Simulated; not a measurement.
# Hg4Ca2, a composed functional: a self-consistent calculation at fixed positions

Program: an electronic-structure code (development build), plane waves with its own PAW datasets. The cell is a known structure type with other elements put in, then strained and with its atoms displaced. It was generated, and needn't be a real material.

## Input

Lengths are in Å, energies in eV and positions fractional. Keys for the starting density, mixing and convergence are left out.

```yaml
crystal:
  lattice:
    - [4.725565, -0.00641, -0.001888]
    - [-2.368333, 4.096065, 0.010351]
    - [-0.002833, 0.016302, 7.062423]
  atoms:
    - { symbol: Hg, position: [0.347368, 0.671065, 0.249438] }
    - { symbol: Hg, position: [0.639841, 0.291458, 0.745655] }
    - { symbol: Ca, position: [0.051064, 0.037966, 0.004676] }
    - { symbol: Ca, position: [0.996902, 0.993666, 0.504324] }
    - { symbol: Hg, position: [0.334879, 0.679733, 0.735261] }
    - { symbol: Hg, position: [0.652255, 0.312804, 0.253086] }
kpoints:
  mp_grid: { grid: [5, 5, 3], shift: [0.0, 0.5, 0.0] }
magnetization:
  spin_polarized: false
scf:
  occupations: { method: gaussian, width: 0.2533 }
  lower_state_search: "off"
hamiltonian:
  pseudopotentials: { kind: paw }
  xc: { exchange: { slater: 0.35, rpbe: 0.65 }, correlation: pbe }
basis:
  ecutwfc: 420
```

## Result

- Free energy: -58347.7636 eV per cell, -9724.6273 eV per atom (its zero depends on the PAW datasets)
- Energy extrapolated to zero smearing: -58347.7229 eV per cell
- Valence electrons: 100
- k-points at the start of the run: 38
- Spin: not polarised

Electrons near each atom are the smooth valence density's integral over a sphere (radii in Å: Hg 1.40, Ca 1.40). The spheres may overlap, only waves up to 11 Å⁻¹ are summed, and the values aren't ionic charges.

| Atom | Electrons |
|---|---|
| Hg 1 | 18.76 |
| Hg 2 | 18.79 |
| Ca 3 | 8.47 |
| Ca 4 | 8.48 |
| Hg 5 | 18.78 |
| Hg 6 | 18.76 |

Long-wave Fourier components of the smooth valence density, as its integral over the cell times exp(-iG·r), in electrons:

| h k l | d, Å | Re | Im |
|---|---|---|---|
| 0 0 1 | 7.062 | -2.48 | -0.10 |
| 1 -1 0 | 4.097 | -18.6 | 0.22 |
| 0 1 0 | 4.093 | -9.96 | -3.01 |
| 1 0 0 | 4.088 | -21.6 | -3.51 |
| 1 -1 -1 | 3.549 | 0.50 | 1.37 |
| 0 1 1 | 3.548 | 0.82 | 0.23 |
| 1 0 1 | 3.540 | 1.86 | -1.47 |
| 1 -1 1 | 3.539 | 1.59 | -3.13 |
| 1 0 -1 | 3.535 | -0.46 | -1.64 |
| 0 1 -1 | 3.534 | 0.29 | -4.75 |
| 0 0 2 | 3.531 | -43.5 | -3.65 |
| 0 1 2 | 2.680 | 28.9 | 0.71 |
| 1 -1 -2 | 2.679 | 32.1 | -1.81 |
| 1 0 2 | 2.674 | 33.6 | 0.10 |

This state isn't known to be the ground state.
